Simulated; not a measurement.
# Zr3O6, r2SCAN: a self-consistent calculation at fixed positions

Program: an electronic-structure code (development build), plane waves with its own PAW datasets. The cell is a slab in vacuum. It was generated, and needn't be a real material.

## Input

Lengths are in Å, energies in eV and positions fractional. Keys for the starting density, mixing and convergence are left out.

```yaml
crystal:
  lattice:
    - [3.613767, 0.0, 0.0]
    - [1.818207, 3.117716, 0.0]
    - [0.0, 0.0, 16.612756]
  atoms:
    - { symbol: Zr, position: [0.287815, 0.261406, 0.156452] }
    - { symbol: Zr, position: [0.641871, 0.607714, 0.333679] }
    - { symbol: Zr, position: [0.974725, 0.971725, 0.512236] }
    - { symbol: O, position: [0.31471, 0.258339, 0.014379] }
    - { symbol: O, position: [0.613262, 0.621789, 0.205847] }
    - { symbol: O, position: [0.973385, 0.963848, 0.376949] }
    - { symbol: O, position: [0.941022, 0.976141, 0.110294] }
    - { symbol: O, position: [0.275088, 0.313739, 0.287493] }
    - { symbol: O, position: [0.632567, 0.65167, 0.469192] }
kpoints:
  mp_grid: { grid: [6, 6, 1], shift: [0.0, 0.0, 0.0] }
magnetization:
  spin_polarized: false
scf:
  occupations: { method: cold, width: 0.1274 }
  lower_state_search: "off"
hamiltonian:
  pseudopotentials: { kind: paw }
  xc: r2scan
basis:
  ecutwfc: 500
```

## Result

- Free energy: -16002.4879 eV per cell, -1778.0542 eV per atom (its zero depends on the PAW datasets)
- Energy extrapolated to zero smearing: -16002.4837 eV per cell
- Valence electrons: 72
- k-points at the start of the run: 20
- Spin: not polarised

Electrons near each atom are the smooth valence density's integral over a sphere (radii in Å: Zr 1.40, O 0.95). The spheres may overlap, only waves up to 11 Å⁻¹ are summed, and the values aren't ionic charges.

| Atom | Electrons |
|---|---|
| Zr 1 | 10.02 |
| Zr 2 | 10.16 |
| Zr 3 | 9.86 |
| O 4 | 5.19 |
| O 5 | 5.83 |
| O 6 | 5.82 |
| O 7 | 5.64 |
| O 8 | 5.84 |
| O 9 | 5.77 |

Long-wave Fourier components of the smooth valence density, as its integral over the cell times exp(-iG·r), in electrons:

| h k l | d, Å | Re | Im |
|---|---|---|---|
| 0 0 1 | 16.613 | -10.2 | -39.9 |
| 0 0 2 | 8.306 | 3.33 | -1.25 |
| 0 0 3 | 5.538 | -7.57 | -5.07 |
| 0 0 4 | 4.153 | 1.92 | -2.85 |
| 0 0 5 | 3.323 | -7.19 | 10.6 |
| 1 1 0 | 3.131 | -0.37 | -2.83 |
| 1 0 0 | 3.122 | 0.40 | -0.14 |
| 0 1 0 | 3.118 | 1.70 | -1.24 |
| 1 1 1 | 3.077 | -14.5 | 10.5 |
| 1 1 -1 | 3.077 | -6.71 | 3.47 |
| 1 0 1 | 3.068 | -4.67 | -7.41 |
| 1 0 -1 | 3.068 | -3.70 | -14.8 |
| 0 1 1 | 3.064 | -2.81 | -8.21 |
| 0 1 -1 | 3.064 | -0.18 | -16.7 |

This state isn't known to be the ground state.
